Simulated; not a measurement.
# Ge2Ru2Pr, PBE: a self-consistent calculation at fixed positions

Program: an electronic-structure code (development build), plane waves with its own PAW datasets. The cell is a known structure type with other elements put in, at an estimated volume. It was generated, and needn't be a real material.

## Input

Lengths are in Å, energies in eV and positions fractional. Keys for the starting density, mixing and convergence are left out.

```yaml
crystal:
  lattice:
    - [0.0, 4.264749, 0.0]
    - [4.264749, 0.0, 0.0]
    - [2.132375, 2.132375, -4.953218]
  atoms:
    - { symbol: Ge, position: [0.375, 0.375, 0.25] }
    - { symbol: Ge, position: [0.625, 0.625, 0.75] }
    - { symbol: Ru, position: [0.75, 0.25, 0.5] }
    - { symbol: Ru, position: [0.25, 0.75, 0.5] }
    - { symbol: Pr, position: [0.0, 0.0, 0.0] }
kpoints:
  mp_grid: { grid: [5, 5, 4], shift: [0.5, 0.5, 0.5] }
magnetization:
  spin_polarized: false
scf:
  occupations: { method: fermi_dirac }
  lower_state_search: "off"
hamiltonian:
  pseudopotentials: { kind: paw }
  xc: pbe
basis:
  ecutwfc: 420
```

## Result

- Free energy: -27284.5777 eV per cell, -5456.9155 eV per atom (its zero depends on the PAW datasets)
- Energy extrapolated to zero smearing: -27284.3682 eV per cell
- Valence electrons: 73
- k-points at the start of the run: 30
- Spin: not polarised

Electrons near each atom are the smooth valence density's integral over a sphere (radii in Å: Ge 1.40, Ru 1.40, Pr 1.40). The spheres may overlap, only waves up to 11 Å⁻¹ are summed, and the values aren't ionic charges.

| Atom | Electrons |
|---|---|
| Ge 1 | 13.47 |
| Ge 2 | 13.47 |
| Ru 3 | 15.33 |
| Ru 4 | 15.33 |
| Pr 5 | 10.36 |

Long-wave Fourier components of the smooth valence density, as its integral over the cell times exp(-iG·r), in electrons:

| h k l | d, Å | Re | Im |
|---|---|---|---|
| 0 0 1 | 4.953 | -17.2 | 0.00 |
| 0 1 0 | 3.917 | -7.95 | 0.00 |
| 0 1 1 | 3.917 | -7.95 | 0.00 |
| 1 0 0 | 3.917 | -7.95 | 0.00 |
| 1 0 1 | 3.917 | -7.95 | 0.00 |
| 1 1 1 | 3.016 | 5.55 | 0.00 |
| 1 -1 0 | 3.016 | 5.55 | 0.00 |
| 0 1 2 | 2.611 | 17.0 | 0.00 |
| 0 1 -1 | 2.611 | 17.0 | 0.00 |
| 1 0 2 | 2.611 | 17.0 | 0.00 |
| 1 0 -1 | 2.611 | 17.0 | 0.00 |
| 1 -1 -1 | 2.576 | 20.8 | 0.00 |
| 1 1 0 | 2.576 | 20.8 | 0.00 |
| 1 1 2 | 2.576 | 20.8 | 0.00 |

This state isn't known to be the ground state.
